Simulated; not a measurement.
# B2Cr6, PBE: a self-consistent calculation at fixed positions

Program: an electronic-structure code (development build), plane waves with its own PAW datasets. The cell is a known structure type with other elements put in, at an estimated volume. It was generated, and needn't be a real material.

## Input

Lengths are in Å, energies in eV and positions fractional. Keys for the starting density, mixing and convergence are left out.

```yaml
crystal:
  lattice:
    - [4.48404, 0.0, 0.0]
    - [0.0, 4.48404, 0.0]
    - [0.0, 0.0, 4.48404]
  atoms:
    - { symbol: B, position: [0.0, 0.0, 0.0] }
    - { symbol: B, position: [0.5, 0.5, 0.5] }
    - { symbol: Cr, position: [0.25, 0.0, 0.5] }
    - { symbol: Cr, position: [0.5, 0.75, 0.0] }
    - { symbol: Cr, position: [0.75, 0.0, 0.5] }
    - { symbol: Cr, position: [0.5, 0.25, 0.0] }
    - { symbol: Cr, position: [0.0, 0.5, 0.75] }
    - { symbol: Cr, position: [0.0, 0.5, 0.25] }
kpoints:
  mp_grid: { grid: [4, 4, 4], shift: [0.0, 0.0, 0.0] }
magnetization:
  spin_polarized: false
scf:
  occupations: { method: fermi_dirac }
  lower_state_search: "off"
hamiltonian:
  pseudopotentials: { kind: paw }
  xc: pbe
basis:
  ecutwfc: 420
```

## Result

- Free energy: -20578.3508 eV per cell, -2572.2939 eV per atom (its zero depends on the PAW datasets)
- Energy extrapolated to zero smearing: -20578.2714 eV per cell
- Valence electrons: 90
- k-points at the start of the run: 10
- Spin: not polarised

Electrons near each atom are the smooth valence density's integral over a sphere (radii in Å: B 1.15, Cr 1.40). The spheres may overlap, only waves up to 11 Å⁻¹ are summed, and the values aren't ionic charges.

| Atom | Electrons |
|---|---|
| B 1 | 2.61 |
| B 2 | 2.61 |
| Cr 3 | 13.85 |
| Cr 4 | 13.85 |
| Cr 5 | 13.85 |
| Cr 6 | 13.85 |
| Cr 7 | 13.85 |
| Cr 8 | 13.85 |

Long-wave Fourier components of the smooth valence density, as its integral over the cell times exp(-iG·r), in electrons:

| h k l | d, Å | Re | Im |
|---|---|---|---|
| 0 1 1 | 3.171 | -16.6 | 0.00 |
| 0 1 -1 | 3.171 | -16.6 | 0.00 |
| 1 0 1 | 3.171 | -16.6 | 0.00 |
| 1 0 -1 | 3.171 | -16.6 | 0.00 |
| 1 1 0 | 3.171 | -16.6 | 0.00 |
| 1 -1 0 | 3.171 | -16.6 | 0.00 |
| 0 0 2 | 2.242 | 16.2 | 0.00 |
| 0 2 0 | 2.242 | 16.2 | 0.00 |
| 2 0 0 | 2.242 | 16.2 | 0.00 |
| 0 1 2 | 2.005 | 26.2 | 0.00 |
| 0 1 -2 | 2.005 | 26.2 | 0.00 |
| 0 2 1 | 2.005 | -26.2 | 0.00 |
| 0 2 -1 | 2.005 | -26.2 | 0.00 |
| 1 0 2 | 2.005 | -26.2 | 0.00 |

This state isn't known to be the ground state.
